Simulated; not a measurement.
# OLi2, PBE: a self-consistent calculation at fixed positions

Program: an electronic-structure code (development build), plane waves with its own PAW datasets. The cell matches entry 1010064 of the Crystallography Open Database, at 1.006 times its volume per atom.

## Input

Lengths are in Å, energies in eV and positions fractional. Keys for the starting density, mixing and convergence are left out.

```yaml
crystal:
  lattice:
    - [0.0, 2.309313, 2.309313]
    - [2.309313, 0.0, 2.309313]
    - [2.309313, 2.309313, 0.0]
  atoms:
    - { symbol: O, position: [0.0, 0.0, 0.0] }
    - { symbol: Li, position: [0.25, 0.25, 0.25] }
    - { symbol: Li, position: [0.75, 0.75, 0.75] }
kpoints:
  mp_grid: { grid: [7, 7, 7], shift: [0.0, 0.0, 0.0] }
magnetization:
  spin_polarized: false
scf:
  occupations: { method: fermi_dirac, width: 0.0178 }
  lower_state_search: "off"
hamiltonian:
  pseudopotentials: { kind: paw }
  xc: pbe
basis:
  ecutwfc: 420
```

## Result

- Free energy: -979.8626 eV per cell, -326.6209 eV per atom (its zero depends on the PAW datasets)
- Energy extrapolated to zero smearing: -979.8626 eV per cell
- Valence electrons: 12
- k-points at the start of the run: 20
- Spin: not polarised

Electrons near each atom are the smooth valence density's integral over a sphere (radii in Å: O 0.95, Li 1.40). The spheres may overlap, only waves up to 11 Å⁻¹ are summed, and the values aren't ionic charges.

| Atom | Electrons |
|---|---|
| O 1 | 5.71 |
| Li 2 | 3.72 |
| Li 3 | 3.72 |

Long-wave Fourier components of the smooth valence density, as its integral over the cell times exp(-iG·r), in electrons:

| h k l | d, Å | Re | Im |
|---|---|---|---|
| 0 0 1 | 2.667 | 4.24 | 0.00 |
| 0 1 0 | 2.667 | 4.24 | 0.00 |
| 1 0 0 | 2.667 | 4.24 | 0.00 |
| 1 1 1 | 2.667 | 4.24 | 0.00 |
| 0 1 1 | 2.309 | 0.35 | 0.00 |
| 1 0 1 | 2.309 | 0.35 | 0.00 |
| 1 1 0 | 2.309 | 0.35 | 0.00 |
| 0 1 -1 | 1.633 | 4.73 | 0.00 |
| 1 0 -1 | 1.633 | 4.73 | 0.00 |
| 1 1 2 | 1.633 | 4.73 | 0.00 |
| 1 2 1 | 1.633 | 4.73 | 0.00 |
| 1 -1 0 | 1.633 | 4.73 | 0.00 |
| 2 1 1 | 1.633 | 4.73 | 0.00 |
| 1 1 -1 | 1.393 | 1.44 | 0.00 |

This state isn't known to be the ground state.
